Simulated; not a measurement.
# Zn2Te2Ca, a composed functional: a self-consistent calculation at fixed positions

Program: an electronic-structure code (development build), plane waves with its own PAW datasets. The cell is a known structure type with other elements put in, at an estimated volume, with no exact symmetry. It was generated, and needn't be a real material.

## Input

Lengths are in Å, energies in eV and positions fractional. Keys for the starting density, mixing and convergence are left out.

```yaml
crystal:
  lattice:
    - [2.20762337, 3.89234911, -0.06478125]
    - [-2.42196308, 4.01609809, -0.17793233]
    - [0.19155478, -0.23722946, 7.52502422]
  atoms:
    - { symbol: Zn, position: [0.349806, 0.297185, 0.623076] }
    - { symbol: Zn, position: [0.623868, 0.66594, 0.352417] }
    - { symbol: Te, position: [0.322961, 0.348852, 0.262219] }
    - { symbol: Te, position: [0.675049, 0.67362, 0.727171] }
    - { symbol: Ca, position: [0.001322, 0.041615, 0.008581] }
kpoints:
  mp_grid: { grid: [5, 5, 3], shift: [0.0, 0.5, 0.0] }
magnetization:
  spin_polarized: false
scf:
  occupations: { method: fermi_dirac }
  lower_state_search: "off"
hamiltonian:
  pseudopotentials: { kind: paw }
  xc: { exchange: { pbe: 0.66, slater: 0.34 }, correlation: pbe }
basis:
  ecutwfc: 420
```

## Result

- Free energy: -22177.8035 eV per cell, -4435.5607 eV per atom (its zero depends on the PAW datasets)
- Energy extrapolated to zero smearing: -22177.7556 eV per cell
- Valence electrons: 66
- k-points at the start of the run: 38
- Spin: not polarised

Electrons near each atom are the smooth valence density's integral over a sphere (radii in Å: Zn 1.40, Te 1.40, Ca 1.40). The spheres may overlap, only waves up to 11 Å⁻¹ are summed, and the values aren't ionic charges.

| Atom | Electrons |
|---|---|
| Zn 1 | 11.15 |
| Zn 2 | 11.22 |
| Te 3 | 14.20 |
| Te 4 | 14.13 |
| Ca 5 | 8.37 |

Long-wave Fourier components of the smooth valence density, as its integral over the cell times exp(-iG·r), in electrons:

| h k l | d, Å | Re | Im |
|---|---|---|---|
| 0 0 1 | 7.508 | -9.16 | -1.72 |
| 0 1 0 | 4.080 | -13.2 | -1.81 |
| 1 1 0 | 3.945 | -13.7 | -2.67 |
| 1 0 0 | 3.900 | -15.9 | -1.15 |
| 0 0 2 | 3.754 | -17.6 | -2.55 |
| 0 1 -1 | 3.700 | 18.2 | -3.70 |
| 1 1 -1 | 3.582 | 6.87 | 2.43 |
| 0 1 1 | 3.480 | 6.15 | 1.98 |
| 1 0 1 | 3.476 | 6.36 | 1.79 |
| 1 0 -1 | 3.447 | 23.2 | -0.27 |
| 1 1 1 | 3.408 | 17.7 | -4.47 |
| 0 1 -2 | 2.869 | 26.9 | -2.22 |
| 1 1 -2 | 2.805 | 3.89 | -3.07 |
| 1 0 2 | 2.719 | 5.56 | -2.30 |

This state isn't known to be the ground state.
